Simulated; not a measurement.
# BaIrO3, PBE: a self-consistent calculation at fixed positions

Program: an electronic-structure code (development build), plane waves with its own PAW datasets. The cell is strained, with displaced atoms. It was generated, and needn't be a real material.

## Input

Lengths are in Å, energies in eV and positions fractional. Keys for the starting density, mixing and convergence are left out.

```yaml
crystal:
  lattice:
    - [4.048837, 0.02099, 0.017841]
    - [0.02099, 4.075843, 0.00086]
    - [0.017841, 0.00086, 4.057482]
  atoms:
    - { symbol: Ba, position: [0.493912, 0.492367, 0.513215] }
    - { symbol: Ir, position: [0.002852, 0.011701, 0.03791] }
    - { symbol: O, position: [0.064122, 0.479636, 0.981998] }
    - { symbol: O, position: [0.543863, 0.031057, 0.874693] }
    - { symbol: O, position: [0.953661, 0.059206, 0.524144] }
kpoints:
  mp_grid: { grid: [5, 5, 5], shift: [0.5, 0.5, 0.5] }
magnetization:
  spin_polarized: false
scf:
  occupations: { method: fermi_dirac }
  lower_state_search: "off"
hamiltonian:
  pseudopotentials: { kind: paw }
  xc: pbe
basis:
  ecutwfc: 420
```

## Result

- Free energy: -19585.8494 eV per cell, -3917.1699 eV per atom (its zero depends on the PAW datasets)
- Energy extrapolated to zero smearing: -19585.7920 eV per cell
- Valence electrons: 45
- k-points at the start of the run: 63
- Spin: not polarised

Electrons near each atom are the smooth valence density's integral over a sphere (radii in Å: Ba 1.40, Ir 1.40, O 0.95). The spheres may overlap, only waves up to 11 Å⁻¹ are summed, and the values aren't ionic charges.

| Atom | Electrons |
|---|---|
| Ba 1 | 7.50 |
| Ir 2 | 16.21 |
| O 3 | 5.68 |
| O 4 | 5.65 |
| O 5 | 5.68 |

Long-wave Fourier components of the smooth valence density, as the integral over the cell of the density times exp(-iG·r), in electrons:

| h k l | d, Å | Re | Im |
|---|---|---|---|
| 0 1 0 | 4.076 | 11.6 | -4.68 |
| 0 0 1 | 4.057 | 10.2 | 2.54 |
| 1 0 0 | 4.049 | 11.6 | 0.41 |
| 1 1 0 | 2.887 | 8.86 | 2.23 |
| 1 0 1 | 2.879 | 8.37 | -6.56 |
| 0 1 1 | 2.876 | 7.74 | 0.55 |
| 0 1 -1 | 2.875 | 6.26 | -0.72 |
| 1 -1 0 | 2.858 | 7.79 | 5.70 |
| 1 0 -1 | 2.853 | 9.90 | 2.20 |
| 1 1 1 | 2.360 | -5.50 | -2.17 |
| 1 1 -1 | 2.345 | -2.69 | 5.42 |
| 1 -1 1 | 2.343 | -3.83 | -3.90 |
| 1 -1 -1 | 2.330 | -2.56 | 4.29 |
| 0 2 0 | 2.038 | 14.9 | -3.19 |

This state isn't known to be the ground state.
